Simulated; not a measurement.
# ZnCuRb3, r2SCANh: a self-consistent calculation at fixed positions

Program: an electronic-structure code (development build), plane waves with its own PAW datasets. The cell is a known structure type with other elements put in, at an estimated volume. It was generated, and needn't be a real material.

## Input

Lengths are in Å, energies in eV and positions fractional. Keys for the starting density, mixing and convergence are left out.

```yaml
crystal:
  lattice:
    - [5.209934, 0.0, 0.0]
    - [0.0, 5.209934, 0.0]
    - [0.0, 0.0, 5.209934]
  atoms:
    - { symbol: Zn, position: [0.5, 0.5, 0.5] }
    - { symbol: Cu, position: [0.0, 0.0, 0.0] }
    - { symbol: Rb, position: [0.5, 0.5, 0.0] }
    - { symbol: Rb, position: [0.0, 0.5, 0.5] }
    - { symbol: Rb, position: [0.5, 0.0, 0.5] }
kpoints:
  mp_grid: { grid: [2, 2, 2], shift: [0, 0, 0] }
magnetization:
  spin_polarized: false
scf:
  occupations: { method: gaussian, width: 0.0214 }
hamiltonian:
  pseudopotentials: { kind: paw }
  xc: r2scanh
basis:
  ecutwfc: 500
```

## Result

The hybrid ran on the mesh above. Its free energy and density were then corrected to a 4×4×4 mesh, by adding the change that an r2SCAN run showed between the two meshes.

- Free energy: -19781.5200 eV per cell, -3956.3040 eV per atom (its zero depends on the PAW datasets)
- Valence electrons: 58
- k-points at the start of the run: 4
- Spin: not polarised

Electrons near each atom are the smooth valence density's integral over a sphere (radii in Å: Zn 1.40, Cu 1.40, Rb 1.40). The spheres may overlap, only waves up to 11 Å⁻¹ are summed, and the values aren't ionic charges.

| Atom | Electrons |
|---|---|
| Zn 1 | 11.61 |
| Cu 2 | 18.16 |
| Rb 3 | 7.64 |
| Rb 4 | 7.64 |
| Rb 5 | 7.64 |

Long-wave Fourier components of the smooth valence density, as its integral over the cell times exp(-iG·r), in electrons:

| h k l | d, Å | Re | Im |
|---|---|---|---|
| 0 0 1 | 5.210 | 0.10 | 0.00 |
| 0 1 0 | 5.210 | 0.10 | 0.00 |
| 1 0 0 | 5.210 | 0.10 | 0.00 |
| 0 1 1 | 3.684 | 20.2 | 0.00 |
| 0 1 -1 | 3.684 | 20.2 | 0.00 |
| 1 0 1 | 3.684 | 20.2 | 0.00 |
| 1 0 -1 | 3.684 | 20.2 | 0.00 |
| 1 1 0 | 3.684 | 20.2 | 0.00 |
| 1 -1 0 | 3.684 | 20.2 | 0.00 |
| 1 1 1 | 3.008 | 18.6 | 0.00 |
| 1 1 -1 | 3.008 | 18.6 | 0.00 |
| 1 -1 1 | 3.008 | 18.6 | 0.00 |
| 1 -1 -1 | 3.008 | 18.6 | 0.00 |
| 0 0 2 | 2.605 | 31.5 | 0.00 |

This state isn't known to be the ground state.
